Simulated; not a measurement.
# Bi2Na2Ti2O, r2SCAN: a self-consistent calculation at fixed positions

Program: an electronic-structure code (development build), plane waves with its own PAW datasets. The cell is a known structure type with other elements put in, then strained and with its atoms displaced. It was generated, and needn't be a real material.

## Input

Lengths are in Å, energies in eV and positions fractional. Keys for the starting density, mixing and convergence are left out.

```yaml
crystal:
  lattice:
    - [0.075348, 4.172899, -0.033139]
    - [4.180839, 0.075348, -0.101731]
    - [2.330914, 2.190193, -8.605776]
  atoms:
    - { symbol: Bi, position: [0.134385, 0.13589, 0.747215] }
    - { symbol: Bi, position: [0.88881, 0.912951, 0.220383] }
    - { symbol: Na, position: [0.320283, 0.335621, 0.36295] }
    - { symbol: Na, position: [0.695303, 0.679332, 0.628187] }
    - { symbol: Ti, position: [0.509996, 0.996401, 0.985872] }
    - { symbol: Ti, position: [0.014891, 0.478982, 0.99902] }
    - { symbol: O, position: [0.518375, 0.504242, 0.009549] }
kpoints:
  mp_grid: { grid: [5, 5, 2], shift: [0.5, 0.5, 0.5] }
magnetization:
  spin_polarized: false
scf:
  occupations: { method: fermi_dirac }
  lower_state_search: "off"
hamiltonian:
  pseudopotentials: { kind: paw }
  xc: r2scan
basis:
  ecutwfc: 500
```

## Result

- Free energy: -33381.3580 eV per cell, -4768.7654 eV per atom (its zero depends on the PAW datasets)
- Energy extrapolated to zero smearing: -33381.3054 eV per cell
- Valence electrons: 78
- k-points at the start of the run: 25
- Spin: not polarised

Electrons near each atom are the smooth valence density's integral over a sphere (radii in Å: Bi 1.40, Na 1.40, Ti 1.40, O 0.95). The spheres may overlap, only waves up to 11 Å⁻¹ are summed, and the values aren't ionic charges.

| Atom | Electrons |
|---|---|
| Bi 1 | 13.09 |
| Bi 2 | 13.15 |
| Na 3 | 8.25 |
| Na 4 | 8.28 |
| Ti 5 | 11.02 |
| Ti 6 | 11.05 |
| O 7 | 5.74 |

Long-wave Fourier components of the smooth valence density, as its integral over the cell times exp(-iG·r), in electrons:

| h k l | d, Å | Re | Im |
|---|---|---|---|
| 0 0 1 | 8.530 | 18.9 | 0.62 |
| 0 0 2 | 4.265 | 0.88 | -3.29 |
| 0 1 1 | 4.101 | 4.80 | -0.48 |
| 1 0 1 | 4.065 | 4.39 | 0.46 |
| 1 0 0 | 4.038 | 4.11 | -0.50 |
| 0 1 0 | 4.012 | 3.64 | -2.93 |
| 0 1 2 | 3.445 | -3.70 | 0.65 |
| 1 0 2 | 3.386 | -1.81 | -1.75 |
| 1 0 -1 | 3.340 | -2.74 | 1.62 |
| 0 1 -1 | 3.292 | -1.06 | -0.15 |
| 1 1 1 | 3.005 | 18.9 | -4.51 |
| 1 -1 0 | 2.900 | 18.7 | 3.01 |
| 1 1 2 | 2.874 | -18.0 | -2.15 |
| 0 0 3 | 2.843 | 24.8 | 0.93 |

This state isn't known to be the ground state.
